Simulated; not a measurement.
# Nb2Cl4Se4, r2SCAN: a self-consistent calculation at fixed positions

Program: an electronic-structure code (development build), plane waves with its own PAW datasets. The cell is a known structure type with other elements put in, at an estimated volume. It was generated, and needn't be a real material.

## Input

Lengths are in Å, energies in eV and positions fractional. Keys for the starting density, mixing and convergence are left out.

```yaml
crystal:
  lattice:
    - [6.557281, 0.0, 0.0]
    - [3.278641, -5.746726, 0.0]
    - [2.591307, 0.0, -6.47219]
  atoms:
    - { symbol: Nb, position: [0.12712, 0.74576, 0.0] }
    - { symbol: Nb, position: [0.87288, 0.25424, 0.0] }
    - { symbol: Cl, position: [0.98577, 0.5841, 0.76765] }
    - { symbol: Cl, position: [0.43013, 0.5841, 0.23235] }
    - { symbol: Cl, position: [0.01423, 0.4159, 0.23235] }
    - { symbol: Cl, position: [0.56987, 0.4159, 0.76765] }
    - { symbol: Se, position: [0.8566, 0.0, 0.3304] }
    - { symbol: Se, position: [0.1434, 0.0, 0.6696] }
    - { symbol: Se, position: [0.65187, 0.0, 0.1345] }
    - { symbol: Se, position: [0.34813, 0.0, 0.8655] }
kpoints:
  mp_grid: { grid: [4, 3, 3], shift: [0.0, 0.0, 0.0] }
magnetization:
  spin_polarized: false
scf:
  occupations: { method: fermi_dirac, width: 0.0677 }
  lower_state_search: "off"
hamiltonian:
  pseudopotentials: { kind: paw }
  xc: r2scan
basis:
  ecutwfc: 500
```

## Result

- Free energy: -35384.8386 eV per cell, -3538.4839 eV per atom (its zero depends on the PAW datasets)
- Energy extrapolated to zero smearing: -35384.8386 eV per cell
- Valence electrons: 118
- k-points at the start of the run: 19
- Spin: not polarised

Electrons near each atom are the smooth valence density's integral over a sphere (radii in Å: Nb 1.40, Cl 1.28, Se 1.40). The spheres may overlap, only waves up to 11 Å⁻¹ are summed, and the values aren't ionic charges.

| Atom | Electrons |
|---|---|
| Nb 1 | 11.26 |
| Nb 2 | 11.26 |
| Cl 3 | 6.21 |
| Cl 4 | 6.21 |
| Cl 5 | 6.21 |
| Cl 6 | 6.21 |
| Se 7 | 15.19 |
| Se 8 | 15.19 |
| Se 9 | 15.22 |
| Se 10 | 15.22 |

Long-wave Fourier components of the smooth valence density, as the integral over the cell of the density times exp(-iG·r), in electrons:

| h k l | d, Å | Re | Im |
|---|---|---|---|
| 0 0 1 | 6.472 | 29.7 | 0.00 |
| 0 1 0 | 5.747 | 35.8 | 0.00 |
| 1 0 0 | 5.380 | 16.5 | 0.00 |
| 1 1 0 | 5.380 | 16.5 | 0.00 |
| 1 0 1 | 5.028 | 25.2 | 0.00 |
| 1 1 1 | 5.028 | 25.2 | 0.00 |
| 0 1 1 | 4.297 | 2.59 | 0.00 |
| 0 1 -1 | 4.297 | 2.59 | 0.00 |
| 1 0 -1 | 3.597 | -31.7 | 0.00 |
| 1 1 -1 | 3.597 | -31.7 | 0.00 |
| 1 1 2 | 3.291 | 6.26 | 0.00 |
| 1 0 2 | 3.291 | 6.26 | 0.00 |
| 2 1 1 | 3.260 | 8.58 | 0.00 |
| 1 2 0 | 3.243 | -11.1 | 0.00 |

This state isn't known to be the ground state.
